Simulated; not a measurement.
# S2TbCs, a composed functional: a self-consistent calculation at fixed positions

Program: an electronic-structure code (development build), plane waves with its own PAW datasets. The cell is a known structure type with other elements put in, at an estimated volume. It was generated, and needn't be a real material.

## Input

Lengths are in Å, energies in eV and positions fractional. Keys for the starting density, mixing and convergence are left out.

```yaml
crystal:
  lattice:
    - [2.083317, 3.608404, 0.0]
    - [-2.083317, 3.608404, 0.0]
    - [0.0, -2.405603, 7.777942]
  atoms:
    - { symbol: S, position: [0.23272, 0.23272, 0.69816] }
    - { symbol: S, position: [0.76728, 0.76728, 0.30184] }
    - { symbol: Tb, position: [0.5, 0.5, 0.5] }
    - { symbol: Cs, position: [0.0, 0.0, 0.0] }
kpoints:
  mp_grid: { grid: [5, 5, 3], shift: [0.5, 0.5, 0.5] }
magnetization:
  spin_polarized: false
scf:
  occupations: { method: gaussian, width: 0.0955 }
  lower_state_search: "off"
hamiltonian:
  pseudopotentials: { kind: paw }
  xc: { exchange: { b88: 0.82, rpbe: 0.18 }, correlation: pbesol }
basis:
  ecutwfc: 420
```

## Result

- Free energy: -17502.9619 eV per cell, -4375.7405 eV per atom (its zero depends on the PAW datasets)
- Energy extrapolated to zero smearing: -17502.9086 eV per cell
- Valence electrons: 40
- k-points at the start of the run: 24
- Spin: not polarised

Electrons near each atom are the smooth valence density's integral over a sphere (radii in Å: S 1.32, Tb 1.40, Cs 1.40). The spheres may overlap, only waves up to 11 Å⁻¹ are summed, and the values aren't ionic charges.

| Atom | Electrons |
|---|---|
| S 1 | 5.33 |
| S 2 | 5.33 |
| Tb 3 | 16.75 |
| Cs 4 | 6.74 |

Long-wave Fourier components of the smooth valence density, as its integral over the cell times exp(-iG·r), in electrons:

| h k l | d, Å | Re | Im |
|---|---|---|---|
| 0 0 1 | 7.778 | -13.3 | 0.00 |
| 0 0 2 | 3.889 | 12.1 | 0.00 |
| 0 1 0 | 3.566 | -8.17 | 0.00 |
| 1 1 -1 | 3.566 | -8.17 | 0.00 |
| 1 0 0 | 3.566 | -8.17 | 0.00 |
| 1 1 0 | 3.447 | 10.1 | 0.00 |
| 0 1 -1 | 3.447 | 10.1 | 0.00 |
| 1 0 -1 | 3.447 | 10.1 | 0.00 |
| 0 1 1 | 3.069 | 20.1 | 0.00 |
| 1 1 -2 | 3.069 | 20.1 | 0.00 |
| 1 0 1 | 3.069 | 20.1 | 0.00 |
| 0 1 -2 | 2.855 | -5.97 | 0.00 |
| 1 1 1 | 2.855 | -5.97 | 0.00 |
| 1 0 -2 | 2.855 | -5.97 | 0.00 |

A later search on this cell and these settings reached a state 8.2 meV per atom lower, so the state above isn't the ground state.
